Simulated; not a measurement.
# PdI2Cs2Br4, PBE: a self-consistent calculation at fixed positions

Program: an electronic-structure code (development build), plane waves with its own PAW datasets. The cell matches entry 1535198 of the Crystallography Open Database, at 1.035 times its volume per atom.

## Input

Lengths are in Å, energies in eV and positions fractional. Keys for the starting density, mixing and convergence are left out.

```yaml
crystal:
  lattice:
    - [-4.293836, 4.293836, 4.595127]
    - [4.293836, -4.293836, 4.595127]
    - [4.293836, 4.293836, -4.595127]
  atoms:
    - { symbol: Pd, position: [0.0, 0.0, 0.0] }
    - { symbol: I, position: [0.34815, 0.34815, 0.0] }
    - { symbol: I, position: [0.65185, 0.65185, 0.0] }
    - { symbol: Cs, position: [0.75, 0.25, 0.5] }
    - { symbol: Cs, position: [0.25, 0.75, 0.5] }
    - { symbol: Br, position: [0.20356, 0.20356, 0.40712] }
    - { symbol: Br, position: [0.20356, 0.79644, 0.0] }
    - { symbol: Br, position: [0.79644, 0.79644, 0.59288] }
    - { symbol: Br, position: [0.79644, 0.20356, 0.0] }
kpoints:
  mp_grid: { grid: [3, 3, 3], shift: [0.5, 0.5, 0.5] }
magnetization:
  spin_polarized: false
scf:
  occupations: { method: fermi_dirac, width: 0.0154 }
  lower_state_search: "off"
hamiltonian:
  pseudopotentials: { kind: paw }
  xc: pbe
basis:
  ecutwfc: 420
```

## Result

- Free energy: -44481.5651 eV per cell, -4942.3961 eV per atom (its zero depends on the PAW datasets)
- Energy extrapolated to zero smearing: -44481.5651 eV per cell
- Valence electrons: 98
- k-points at the start of the run: 6
- Spin: not polarised

Electrons near each atom are the smooth valence density's integral over a sphere (radii in Å: Pd 1.40, I 1.40, Cs 1.40, Br 1.40). The spheres may overlap, only waves up to 11 Å⁻¹ are summed, and the values aren't ionic charges.

| Atom | Electrons |
|---|---|
| Pd 1 | 17.27 |
| I 2 | 15.01 |
| I 3 | 15.01 |
| Cs 4 | 6.68 |
| Cs 5 | 6.68 |
| Br 6 | 6.08 |
| Br 7 | 6.08 |
| Br 8 | 6.08 |
| Br 9 | 6.08 |

Long-wave Fourier components of the smooth valence density, as its integral over the cell times exp(-iG·r), in electrons:

| h k l | d, Å | Re | Im |
|---|---|---|---|
| 0 1 0 | 6.275 | 5.58 | 0.00 |
| 0 1 -1 | 6.275 | 5.58 | 0.00 |
| 1 0 0 | 6.275 | 5.58 | 0.00 |
| 1 0 -1 | 6.275 | 5.58 | 0.00 |
| 0 0 1 | 6.072 | 34.0 | 0.00 |
| 1 -1 0 | 6.072 | 34.0 | 0.00 |
| 1 1 -1 | 4.595 | 14.3 | 0.00 |
| 1 -1 1 | 4.294 | 34.5 | 0.00 |
| 1 -1 -1 | 4.294 | 34.5 | 0.00 |
| 0 2 -1 | 3.664 | 15.0 | 0.00 |
| 1 1 0 | 3.664 | 15.0 | 0.00 |
| 1 1 -2 | 3.664 | 15.0 | 0.00 |
| 2 0 -1 | 3.664 | 15.0 | 0.00 |
| 0 1 1 | 3.544 | -3.92 | 0.00 |

This state isn't known to be the ground state.
